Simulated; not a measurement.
# NBiCa3, a composed functional: a self-consistent calculation at fixed positions

Program: an electronic-structure code (development build), plane waves with its own PAW datasets. The cell is disordered. It was generated, and needn't be a real material.

## Input

Lengths are in Å, energies in eV and positions fractional. Keys for the starting density, mixing and convergence are left out.

```yaml
crystal:
  lattice:
    - [5.584915, -0.506844, 0.342895]
    - [0.319827, 5.182652, 0.899244]
    - [-0.529037, -0.299268, 4.448421]
  atoms:
    - { symbol: "N", position: [0.328462, 0.651307, 0.352256] }
    - { symbol: Bi, position: [0.628948, 0.366047, 0.581579] }
    - { symbol: Ca, position: [0.671875, 0.890004, 0.083964] }
    - { symbol: Ca, position: [0.005118, 0.394135, 0.099655] }
    - { symbol: Ca, position: [0.186552, 0.995119, 0.663834] }
kpoints:
  mp_grid: { grid: [3, 4, 4], shift: [0.0, 0.5, 0.0] }
magnetization:
  spin_polarized: false
scf:
  occupations: { method: fermi_dirac }
  lower_state_search: "off"
hamiltonian:
  pseudopotentials: { kind: paw }
  xc: { exchange: { rpw86: 0.68, pbe: 0.32 }, correlation: lda }
basis:
  ecutwfc: 420
```

## Result

- Free energy: -18499.8695 eV per cell, -3699.9739 eV per atom (its zero depends on the PAW datasets)
- Energy extrapolated to zero smearing: -18499.8440 eV per cell
- Valence electrons: 50
- k-points at the start of the run: 24
- Spin: not polarised

Electrons near each atom are the smooth valence density's integral over a sphere (radii in Å: N 1.02, Bi 1.40, Ca 1.40). The spheres may overlap, only waves up to 11 Å⁻¹ are summed, and the values aren't ionic charges.

| Atom | Electrons |
|---|---|
| N 1 | 4.58 |
| Bi 2 | 13.04 |
| Ca 3 | 8.50 |
| Ca 4 | 8.58 |
| Ca 5 | 8.49 |

Long-wave Fourier components of the smooth valence density, as its integral over the cell times exp(-iG·r), in electrons:

| h k l | d, Å | Re | Im |
|---|---|---|---|
| 1 0 0 | 5.611 | -3.22 | 4.25 |
| 0 1 0 | 5.245 | -2.88 | -4.78 |
| 0 0 1 | 4.463 | -3.75 | 0.07 |
| 1 -1 0 | 3.857 | -4.23 | -1.67 |
| 1 1 0 | 3.807 | 5.41 | -6.64 |
| 1 0 -1 | 3.580 | 6.57 | 5.77 |
| 0 1 1 | 3.572 | 9.41 | 9.06 |
| 1 0 1 | 3.412 | 9.26 | 2.10 |
| 0 1 -1 | 3.249 | -1.93 | -0.53 |
| 1 -1 -1 | 3.081 | -18.1 | 11.0 |
| 1 1 1 | 2.949 | -14.2 | 9.51 |
| 1 1 -1 | 2.846 | -20.8 | -6.68 |
| 2 0 0 | 2.805 | -3.51 | -13.1 |
| 1 -1 1 | 2.779 | 13.1 | 18.7 |

This state isn't known to be the ground state.
